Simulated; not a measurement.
# V2Cu4O8, PBE +U: a self-consistent calculation at fixed positions

Program: an electronic-structure code (development build), plane waves with its own PAW datasets. The cell is a known structure type with other elements put in, at an estimated volume. It was generated, and needn't be a real material.

## Input

Lengths are in Å, energies in eV and positions fractional. Keys for the starting density, mixing and convergence are left out.

```yaml
crystal:
  lattice:
    - [0.0, 4.15528283, 4.15528283]
    - [4.15528283, 0.0, 4.15528283]
    - [4.15528283, 4.15528283, 0.0]
  atoms:
    - { symbol: V, position: [0.0, 0.0, 0.0] }
    - { symbol: V, position: [0.25, 0.25, 0.25] }
    - { symbol: Cu, position: [0.625, 0.625, 0.625] }
    - { symbol: Cu, position: [0.125, 0.625, 0.625] }
    - { symbol: Cu, position: [0.625, 0.625, 0.125] }
    - { symbol: Cu, position: [0.625, 0.125, 0.625] }
    - { symbol: O, position: [0.375, 0.375, 0.375] }
    - { symbol: O, position: [0.375, 0.875, 0.875] }
    - { symbol: O, position: [0.375, 0.375, 0.875] }
    - { symbol: O, position: [0.875, 0.375, 0.875] }
    - { symbol: O, position: [0.875, 0.375, 0.375] }
    - { symbol: O, position: [0.875, 0.875, 0.875] }
    - { symbol: O, position: [0.375, 0.875, 0.375] }
    - { symbol: O, position: [0.875, 0.875, 0.375] }
kpoints:
  mp_grid: { grid: [4, 4, 4], shift: [0.0, 0.0, 0.0] }
magnetization:
  spin_polarized: true
scf:
  occupations: { method: methfessel_paxton, width: 0.2992 }
hamiltonian:
  pseudopotentials: { kind: paw }
  xc: pbe
  hubbard:
    projectors: all-electron-ortho-atomic
    sites: [{ species: V, l: d, u: 5.07, j: 0.76 }]
basis:
  ecutwfc: 420
```

## Result

- Free energy: -36854.5794 eV per cell, -2632.4700 eV per atom (its zero depends on the PAW datasets)
- Energy extrapolated to zero smearing: -36854.5743 eV per cell
- Valence electrons: 150
- k-points at the start of the run: 36 (the crystal's symmetry wasn't imposed)
- Spin: collinear
- Total spin moment of the cell: about 2.0 μB

Electrons near each atom are the smooth valence density's integral over a sphere (radii in Å: V 1.40, Cu 1.40, O 0.95). The spheres may overlap, only waves up to 11 Å⁻¹ are summed, and the values aren't ionic charges. The spin moments are the program's own, from other spheres that don't overlap.

| Atom | Electrons | Spin moment, μB |
|---|---|---|
| V 1 | 13.66 | -0.78 |
| V 2 | 13.66 | -0.78 |
| Cu 3 | 18.83 | 0.59 |
| Cu 4 | 18.83 | 0.59 |
| Cu 5 | 18.83 | 0.59 |
| Cu 6 | 18.83 | 0.59 |
| O 7 | 5.72 | 0.21 |
| O 8 | 5.72 | 0.21 |
| O 9 | 5.72 | 0.21 |
| O 10 | 5.72 | 0.21 |
| O 11 | 5.72 | 0.21 |
| O 12 | 5.72 | 0.21 |
| O 13 | 5.72 | 0.21 |
| O 14 | 5.72 | 0.21 |

Long-wave Fourier components of the smooth valence density, as its integral over the cell times exp(-iG·r), in electrons:

| h k l | d, Å | Re | Im |
|---|---|---|---|
| 0 0 1 | 4.798 | -13.3 | 13.3 |
| 0 1 0 | 4.798 | -13.3 | 13.3 |
| 1 0 0 | 4.798 | -13.3 | 13.3 |
| 1 1 1 | 4.798 | -13.3 | -13.3 |
| 0 1 -1 | 2.938 | 16.1 | 0.00 |
| 1 0 -1 | 2.938 | 16.1 | 0.00 |
| 1 1 2 | 2.938 | 16.1 | 0.00 |
| 1 -1 0 | 2.938 | 16.1 | 0.00 |
| 1 2 1 | 2.938 | 16.1 | 0.00 |
| 2 1 1 | 2.938 | 16.1 | 0.00 |
| 0 1 2 | 2.506 | 25.9 | 25.9 |
| 0 2 1 | 2.506 | 25.9 | 25.9 |
| 1 0 2 | 2.506 | 25.9 | 25.9 |
| 1 1 -1 | 2.506 | 25.9 | -25.9 |

This state isn't known to be the ground state.
